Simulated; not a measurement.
# N2Ag2O2C2, PBE: a self-consistent calculation at fixed positions

Program: an electronic-structure code (development build), plane waves with its own PAW datasets. The cell is strained, with displaced atoms. It was generated, and needn't be a real material.

## Input

Lengths are in Å, energies in eV and positions fractional. Keys for the starting density, mixing and convergence are left out.

```yaml
crystal:
  lattice:
    - [5.621837, -0.004947, -0.104406]
    - [-0.00576, 6.35395, 0.031923]
    - [-0.065165, 0.017114, 3.571347]
  atoms:
    - { symbol: "N", position: [0.798391, 0.261792, 0.240653] }
    - { symbol: "N", position: [0.21237, 0.729753, 0.815388] }
    - { symbol: Ag, position: [0.027033, 0.964633, 0.029871] }
    - { symbol: Ag, position: [0.003243, 0.498848, 0.010147] }
    - { symbol: O, position: [0.355699, 0.262089, 0.445024] }
    - { symbol: O, position: [0.634908, 0.753284, 0.561699] }
    - { symbol: C, position: [0.613473, 0.236258, 0.333326] }
    - { symbol: C, position: [0.405033, 0.737005, 0.688507] }
kpoints:
  mp_grid: { grid: [3, 3, 5], shift: [0.0, 0.5, 0.5] }
magnetization:
  spin_polarized: false
scf:
  occupations: { method: fermi_dirac }
  lower_state_search: "off"
hamiltonian:
  pseudopotentials: { kind: paw }
  xc: pbe
basis:
  ecutwfc: 420
```

## Result

- Free energy: -17579.0306 eV per cell, -2197.3788 eV per atom (its zero depends on the PAW datasets)
- Energy extrapolated to zero smearing: -17579.0306 eV per cell
- Valence electrons: 68
- k-points at the start of the run: 23
- Spin: not polarised

Electrons near each atom are the smooth valence density's integral over a sphere (radii in Å: N 1.02, Ag 1.40, O 0.95, C 1.06). The spheres may overlap, only waves up to 11 Å⁻¹ are summed, and the values aren't ionic charges.

| Atom | Electrons |
|---|---|
| N 1 | 5.54 |
| N 2 | 5.49 |
| Ag 3 | 17.99 |
| Ag 4 | 18.12 |
| O 5 | 5.50 |
| O 6 | 5.65 |
| C 7 | 4.85 |
| C 8 | 4.84 |

Long-wave Fourier components of the smooth valence density, as its integral over the cell times exp(-iG·r), in electrons:

| h k l | d, Å | Re | Im |
|---|---|---|---|
| 0 1 0 | 6.354 | -1.67 | 3.60 |
| 1 0 0 | 5.619 | 23.1 | -3.19 |
| 1 -1 0 | 4.212 | -4.45 | -3.85 |
| 1 1 0 | 4.206 | 3.20 | 1.22 |
| 0 0 1 | 3.569 | 18.4 | -3.50 |
| 0 2 0 | 3.177 | 4.56 | 5.61 |
| 0 1 1 | 3.125 | -13.8 | 2.41 |
| 0 1 -1 | 3.099 | 12.7 | 6.04 |
| 1 0 -1 | 3.064 | 26.5 | 0.28 |
| 1 0 1 | 2.964 | 37.3 | -7.29 |
| 2 0 0 | 2.809 | 17.1 | -4.32 |
| 1 -1 -1 | 2.770 | -3.23 | -3.86 |
| 1 -2 0 | 2.767 | 29.0 | -7.33 |
| 1 2 0 | 2.764 | 29.1 | 2.97 |

This state isn't known to be the ground state.
